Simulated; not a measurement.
# Tm6Sb2Hg, PBE: a self-consistent calculation at fixed positions

Program: an electronic-structure code (development build), plane waves with its own PAW datasets. The cell is a known structure type with other elements put in, then strained and with its atoms displaced. It was generated, and needn't be a real material.

## Input

Lengths are in Å, energies in eV and positions fractional. Keys for the starting density, mixing and convergence are left out.

```yaml
crystal:
  lattice:
    - [8.196941, 0.004109, -0.00829]
    - [-4.094912, 7.1324, -0.014474]
    - [-0.00427, -0.011074, 4.243668]
  atoms:
    - { symbol: Tm, position: [0.620754, 0.996179, 0.509119] }
    - { symbol: Tm, position: [0.377727, 0.372349, 0.505675] }
    - { symbol: Tm, position: [0.013721, 0.613495, 0.478517] }
    - { symbol: Sb, position: [0.339767, 0.662147, 0.980495] }
    - { symbol: Sb, position: [0.658642, 0.332346, 0.982079] }
    - { symbol: Tm, position: [0.227734, 0.986108, 0.0056] }
    - { symbol: Tm, position: [0.741573, 0.754972, 0.025403] }
    - { symbol: Tm, position: [0.01274, 0.243352, 0.001445] }
    - { symbol: Hg, position: [0.003581, 0.989123, 0.481939] }
kpoints:
  mp_grid: { grid: [3, 3, 4], shift: [0.5, 0.5, 0.0] }
magnetization:
  spin_polarized: false
scf:
  occupations: { method: fermi_dirac, width: 0.0429 }
  lower_state_search: "off"
hamiltonian:
  pseudopotentials: { kind: paw }
  xc: pbe
basis:
  ecutwfc: 420
```

## Result

- Free energy: -104254.9537 eV per cell, -11583.8837 eV per atom (its zero depends on the PAW datasets)
- Energy extrapolated to zero smearing: -104254.6345 eV per cell
- Valence electrons: 188
- k-points at the start of the run: 19
- Spin: not polarised

Electrons near each atom are the smooth valence density's integral over a sphere (radii in Å: Tm 1.40, Sb 1.40, Hg 1.40). The spheres may overlap, only waves up to 11 Å⁻¹ are summed, and the values aren't ionic charges.

| Atom | Electrons |
|---|---|
| Tm 1 | 20.86 |
| Tm 2 | 20.87 |
| Tm 3 | 20.86 |
| Sb 4 | 13.26 |
| Sb 5 | 13.20 |
| Tm 6 | 21.00 |
| Tm 7 | 20.98 |
| Tm 8 | 20.95 |
| Hg 9 | 18.97 |

Long-wave Fourier components of the smooth valence density, as its integral over the cell times exp(-iG·r), in electrons:

| h k l | d, Å | Re | Im |
|---|---|---|---|
| 0 1 0 | 7.134 | 17.6 | 2.00 |
| 1 0 0 | 7.111 | 17.2 | -3.96 |
| 1 -1 0 | 7.105 | 19.9 | 1.93 |
| 0 0 1 | 4.244 | 6.94 | -3.66 |
| 1 1 0 | 4.116 | -3.56 | 8.42 |
| 1 -2 0 | 4.112 | 0.12 | 8.07 |
| 2 -1 0 | 4.098 | -8.09 | -9.37 |
| 0 1 -1 | 3.656 | -3.04 | 2.21 |
| 1 0 -1 | 3.651 | -0.30 | 7.03 |
| 1 -1 1 | 3.645 | 3.08 | -2.51 |
| 1 -1 -1 | 3.642 | 8.15 | 4.95 |
| 0 1 1 | 3.639 | 6.34 | -0.30 |
| 1 0 1 | 3.637 | 3.21 | -6.13 |
| 0 2 0 | 3.567 | 5.95 | 5.24 |

This state isn't known to be the ground state.
